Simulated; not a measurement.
# S7Tl4Au2P2, r2SCAN: a self-consistent calculation at fixed positions

Program: an electronic-structure code (development build), plane waves with its own PAW datasets. The cell is a crystal's, with a point defect. It was generated, and needn't be a real material.

## Input

Lengths are in Å, energies in eV and positions fractional. Keys for the starting density, mixing and convergence are left out.

```yaml
crystal:
  lattice:
    - [6.305992, -0.052241, 0.015819]
    - [-0.05394, 6.634476, -0.021862]
    - [-0.578611, -0.025088, 9.431091]
  atoms:
    - { symbol: S, position: [0.113106, 0.997584, 0.765783] }
    - { symbol: S, position: [0.095726, 0.495574, 0.769656] }
    - { symbol: S, position: [0.904784, 0.005761, 0.221916] }
    - { symbol: Tl, position: [0.386379, 0.269999, 0.149383] }
    - { symbol: Tl, position: [0.574286, 0.753849, 0.846128] }
    - { symbol: S, position: [0.30656, 0.288061, 0.490444] }
    - { symbol: S, position: [0.679774, 0.723204, 0.488366] }
    - { symbol: Au, position: [0.990303, 0.531189, 0.005818] }
    - { symbol: Au, position: [0.022663, 0.984905, 0.985228] }
    - { symbol: P, position: [0.268438, 0.25626, 0.723162] }
    - { symbol: P, position: [0.701736, 0.748135, 0.277717] }
    - { symbol: Tl, position: [0.785995, 0.233364, 0.562035] }
    - { symbol: Tl, position: [0.223744, 0.744803, 0.458981] }
    - { symbol: S, position: [0.55619, 0.250874, 0.874035] }
    - { symbol: S, position: [0.415649, 0.761644, 0.156231] }
kpoints:
  mp_grid: { grid: [3, 3, 2], shift: [0.0, 0.0, 0.5] }
magnetization:
  spin_polarized: false
scf:
  occupations: { method: fermi_dirac, width: 0.0189 }
  lower_state_search: "off"
hamiltonian:
  pseudopotentials: { kind: paw }
  xc: r2scan
basis:
  ecutwfc: 500
```

## Result

- Free energy: -80023.3466 eV per cell, -5334.8898 eV per atom (its zero depends on the PAW datasets)
- Energy extrapolated to zero smearing: -80023.3466 eV per cell
- Valence electrons: 142
- k-points at the start of the run: 9
- Spin: not polarised

Electrons near each atom are the smooth valence density's integral over a sphere (radii in Å: S 1.32, Tl 1.40, Au 1.40, P 1.39). The spheres may overlap, only waves up to 11 Å⁻¹ are summed, and the values aren't ionic charges.

| Atom | Electrons |
|---|---|
| S 1 | 5.72 |
| S 2 | 5.54 |
| S 3 | 5.34 |
| Tl 4 | 11.15 |
| Tl 5 | 11.13 |
| S 6 | 5.22 |
| S 7 | 5.44 |
| Au 8 | 17.71 |
| Au 9 | 17.98 |
| P 10 | 5.27 |
| P 11 | 4.98 |
| Tl 12 | 11.16 |
| Tl 13 | 11.18 |
| S 14 | 5.25 |
| S 15 | 5.36 |

Long-wave Fourier components of the smooth valence density, as its integral over the cell times exp(-iG·r), in electrons:

| h k l | d, Å | Re | Im |
|---|---|---|---|
| 0 0 1 | 9.432 | 23.7 | 6.74 |
| 0 1 0 | 6.634 | 3.07 | 4.91 |
| 1 0 0 | 6.295 | 17.2 | -8.04 |
| 0 1 -1 | 5.443 | -2.25 | 4.19 |
| 0 1 1 | 5.410 | 5.51 | 2.12 |
| 1 0 -1 | 5.384 | 21.9 | -6.89 |
| 1 0 1 | 5.099 | 14.4 | 2.29 |
| 0 0 2 | 4.716 | 28.1 | 1.44 |
| 1 -1 0 | 4.605 | 6.20 | -0.41 |
| 1 1 0 | 4.528 | 3.01 | 2.93 |
| 1 -1 -1 | 4.202 | 16.5 | -4.36 |
| 1 1 -1 | 4.159 | -21.7 | 1.61 |
| 1 -1 1 | 4.077 | 8.34 | -12.7 |
| 1 1 1 | 4.010 | -3.36 | 1.60 |

This state isn't known to be the ground state.
